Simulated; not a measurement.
# B5Ir3MoW, PBE: a self-consistent calculation at fixed positions

Program: an electronic-structure code (development build), plane waves with its own PAW datasets. The cell is a crystal's, with a point defect. It was generated, and needn't be a real material.

## Input

Lengths are in Å, energies in eV and positions fractional. Keys for the starting density, mixing and convergence are left out.

```yaml
crystal:
  lattice:
    - [0.003408, 3.846445, 0.004998]
    - [0.54882, -1.916363, 4.903103]
    - [6.301257, -1.917649, 0.010534]
  atoms:
    - { symbol: B, position: [0.406018, 0.990803, 0.293274] }
    - { symbol: B, position: [0.122693, 0.98974, 0.700761] }
    - { symbol: B, position: [0.511656, 0.008318, 0.90776] }
    - { symbol: B, position: [0.651173, 0.013106, 0.120219] }
    - { symbol: B, position: [0.666841, 0.508543, 0.509134] }
    - { symbol: Ir, position: [0.890339, 0.874652, 0.412606] }
    - { symbol: Ir, position: [0.564061, 0.110811, 0.590636] }
    - { symbol: Ir, position: [0.009877, 0.997575, 0.004145] }
    - { symbol: Mo, position: [0.022994, 0.42376, 0.2208] }
    - { symbol: W, position: [0.381229, 0.525866, 0.792003] }
kpoints:
  mp_grid: { grid: [5, 4, 3], shift: [0.5, 0.5, 0.5] }
magnetization:
  spin_polarized: false
scf:
  occupations: { method: fermi_dirac }
  lower_state_search: "off"
hamiltonian:
  pseudopotentials: { kind: paw }
  xc: pbe
basis:
  ecutwfc: 420
```

## Result

- Free energy: -51917.1959 eV per cell, -5191.7196 eV per atom (its zero depends on the PAW datasets)
- Energy extrapolated to zero smearing: -51917.0764 eV per cell
- Valence electrons: 94
- k-points at the start of the run: 30
- Spin: not polarised

Electrons near each atom are the smooth valence density's integral over a sphere (radii in Å: B 1.15, Ir 1.40, Mo 1.40, W 1.40). The spheres may overlap, only waves up to 11 Å⁻¹ are summed, and the values aren't ionic charges.

| Atom | Electrons |
|---|---|
| B 1 | 3.65 |
| B 2 | 3.79 |
| B 3 | 4.34 |
| B 4 | 4.73 |
| B 5 | 3.34 |
| Ir 6 | 17.06 |
| Ir 7 | 16.91 |
| Ir 8 | 17.02 |
| Mo 9 | 12.37 |
| W 10 | 12.00 |

Long-wave Fourier components of the smooth valence density, as its integral over the cell times exp(-iG·r), in electrons:

| h k l | d, Å | Re | Im |
|---|---|---|---|
| 0 0 1 | 6.262 | -4.99 | -0.75 |
| 0 1 0 | 4.904 | 20.3 | -2.12 |
| 0 1 1 | 4.093 | -0.34 | -2.17 |
| 0 1 -1 | 3.664 | -5.83 | -0.77 |
| 1 0 0 | 3.486 | 8.31 | 4.90 |
| 1 -1 -1 | 3.477 | 6.48 | 6.15 |
| 1 0 -1 | 3.407 | 4.47 | 10.7 |
| 1 -1 0 | 3.404 | 7.35 | 4.30 |
| 0 0 2 | 3.131 | 5.22 | -0.24 |
| 0 1 2 | 2.787 | 11.0 | 0.44 |
| 1 0 1 | 2.779 | 14.5 | -27.9 |
| 1 -1 -2 | 2.772 | 13.9 | -28.4 |
| 1 -1 1 | 2.664 | 7.10 | 7.69 |
| 1 0 -2 | 2.664 | 4.44 | 3.31 |

This state isn't known to be the ground state.
